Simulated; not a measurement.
# V2O2I2, PBE +U: a self-consistent calculation at fixed positions

Program: an electronic-structure code (development build), plane waves with its own PAW datasets. The cell is a known structure type with other elements put in, then strained and with its atoms displaced. It was generated, and needn't be a real material.

## Input

Lengths are in Å, energies in eV and positions fractional. Keys for the starting density, mixing and convergence are left out.

```yaml
crystal:
  lattice:
    - [4.109533, 0.003639, -0.000913]
    - [0.003258, 3.674803, 0.001689]
    - [-0.002037, 0.004211, 9.155232]
  atoms:
    - { symbol: V, position: [0.252764, 0.301518, 0.09541] }
    - { symbol: V, position: [0.766815, 0.69884, 0.887676] }
    - { symbol: O, position: [0.262703, 0.768729, 0.939097] }
    - { symbol: O, position: [0.757196, 0.243737, 0.032938] }
    - { symbol: I, position: [0.255482, 0.754982, 0.309879] }
    - { symbol: I, position: [0.764605, 0.207044, 0.682022] }
kpoints:
  mp_grid: { grid: [5, 5, 2], shift: [0.0, 0.5, 0.0] }
magnetization:
  spin_polarized: true
scf:
  occupations: { method: methfessel_paxton, width: 0.188 }
hamiltonian:
  pseudopotentials: { kind: paw }
  xc: pbe
  hubbard:
    projectors: all-electron-ortho-atomic
    sites: [{ species: V, l: d, u_eff: 5.48 }]
basis:
  ecutwfc: 420
```

## Result

- Free energy: -21981.5878 eV per cell, -3663.5980 eV per atom (its zero depends on the PAW datasets)
- Energy extrapolated to zero smearing: -21981.5878 eV per cell
- Valence electrons: 72
- k-points at the start of the run: 26
- Spin: collinear
- Total spin moment of the cell: about 0.0 μB

Electrons near each atom are the smooth valence density's integral over a sphere (radii in Å: V 1.40, O 0.95, I 1.40). The spheres may overlap, only waves up to 11 Å⁻¹ are summed, and the values aren't ionic charges. The spin moments are the program's own, from other spheres that don't overlap.

| Atom | Electrons | Spin moment, μB |
|---|---|---|
| V 1 | 11.82 | -1.72 |
| V 2 | 11.95 | 1.68 |
| O 3 | 5.63 | 0.00 |
| O 4 | 5.65 | 0.01 |
| I 5 | 15.19 | 0.05 |
| I 6 | 15.21 | -0.04 |

Long-wave Fourier components of the smooth valence density, as its integral over the cell times exp(-iG·r), in electrons:

| h k l | d, Å | Re | Im |
|---|---|---|---|
| 0 0 1 | 9.155 | 18.0 | 1.71 |
| 0 0 2 | 4.578 | -4.39 | 1.19 |
| 1 0 0 | 4.109 | 1.41 | -0.07 |
| 1 0 -1 | 3.750 | 30.5 | -2.83 |
| 1 0 1 | 3.748 | -30.1 | 1.00 |
| 0 1 0 | 3.675 | -1.56 | 0.39 |
| 0 1 1 | 3.411 | 2.27 | 1.93 |
| 0 1 -1 | 3.409 | -12.5 | -2.78 |
| 1 0 -2 | 3.059 | -4.07 | 0.24 |
| 1 0 2 | 3.057 | 3.37 | -0.32 |
| 0 0 3 | 3.052 | 18.4 | 1.98 |
| 0 1 2 | 2.867 | -35.6 | -4.94 |
| 0 1 -2 | 2.864 | 30.0 | -1.74 |
| 1 1 0 | 2.742 | 12.2 | 1.12 |

This state isn't known to be the ground state.
